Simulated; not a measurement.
# Dy8In4, PBE: a self-consistent calculation at fixed positions

Program: an electronic-structure code (development build), plane waves with its own PAW datasets. The cell matches entry 1525488 of the Crystallography Open Database, at 0.964 times its volume per atom.

## Input

Lengths are in Å, energies in eV and positions fractional. Keys for the starting density, mixing and convergence are left out.

```yaml
crystal:
  lattice:
    - [2.63922779, 4.57127294, 0.0]
    - [-2.63922779, 4.57127294, 6.59634062]
    - [5.27845558, 0.0, 6.59634062]
  atoms:
    - { symbol: Dy, position: [0.125, 0.5417, 0.2083], spin: 5.0 }
    - { symbol: Dy, position: [0.625, 0.0417, 0.7083], spin: -5.0 }
    - { symbol: Dy, position: [0.37495, 0.95835, 0.29165], spin: 5.0 }
    - { symbol: Dy, position: [0.87495, 0.45835, 0.79165], spin: -5.0 }
    - { symbol: In, position: [0.375, 0.2917, 0.9583] }
    - { symbol: In, position: [0.875, 0.7917, 0.4583] }
    - { symbol: In, position: [0.12495, 0.20835, 0.54165] }
    - { symbol: In, position: [0.62495, 0.70835, 0.04165] }
    - { symbol: Dy, position: [0.0, 0.0, 0.0], spin: 5.0 }
    - { symbol: Dy, position: [0.5, 0.5, 0.5], spin: -5.0 }
    - { symbol: Dy, position: [0.25, 0.75, 0.75], spin: 5.0 }
    - { symbol: Dy, position: [0.75, 0.25, 0.25], spin: -5.0 }
kpoints:
  mp_grid: { grid: [4, 3, 3], shift: [0.0, 0.5, 0.5] }
magnetization:
  spin_polarized: true
scf:
  occupations: { method: fermi_dirac }
hamiltonian:
  pseudopotentials: { kind: paw }
  xc: pbe
basis:
  ecutwfc: 420
```

## Result

- Free energy: -107239.0639 eV per cell, -8936.5887 eV per atom (its zero depends on the PAW datasets)
- Energy extrapolated to zero smearing: -107238.4651 eV per cell
- Valence electrons: 212
- k-points at the start of the run: 19
- Spin: collinear

Electrons near each atom are the smooth valence density's integral over a sphere (radii in Å: Dy 1.40, In 1.40). The spheres may overlap, only waves up to 11 Å⁻¹ are summed, and the values aren't ionic charges. The spin moments are the program's own, from other spheres that don't overlap.

| Atom | Electrons | Spin moment, μB |
|---|---|---|
| Dy 1 | 17.87 | 4.67 |
| Dy 2 | 17.87 | -4.67 |
| Dy 3 | 17.87 | 4.66 |
| Dy 4 | 17.87 | -4.66 |
| In 5 | 11.63 | 0.00 |
| In 6 | 11.63 | 0.00 |
| In 7 | 11.63 | 0.01 |
| In 8 | 11.63 | -0.01 |
| Dy 9 | 17.84 | 4.66 |
| Dy 10 | 17.84 | -4.66 |
| Dy 11 | 17.84 | 4.65 |
| Dy 12 | 17.84 | -4.65 |

Long-wave Fourier components of the smooth valence density, as its integral over the cell times exp(-iG·r), in electrons:

| h k l | d, Å | Re | Im |
|---|---|---|---|
| 1 0 1 | 4.571 | 11.5 | -0.01 |
| 0 1 -1 | 4.571 | 11.5 | 0.02 |
| 1 1 0 | 4.571 | 11.5 | 0.00 |
| 0 2 0 | 3.757 | 18.7 | 0.00 |
| 1 1 2 | 3.757 | 18.7 | 0.02 |
| 0 0 2 | 3.757 | -18.7 | -0.02 |
| 1 -1 0 | 3.757 | -18.7 | 0.00 |
| 1 2 1 | 3.757 | -18.7 | -0.01 |
| 1 0 -1 | 3.757 | 18.7 | -0.01 |
| 0 2 2 | 3.298 | -33.0 | -0.01 |
| 0 1 3 | 2.675 | 82.5 | 0.02 |
| 0 3 1 | 2.675 | 82.5 | 0.00 |
| 1 2 3 | 2.675 | 82.5 | 0.02 |
| 1 -2 -1 | 2.675 | 82.5 | 0.00 |

This state isn't known to be the ground state. An open f shell has many self-consistent states, and a run often ends in a higher one.
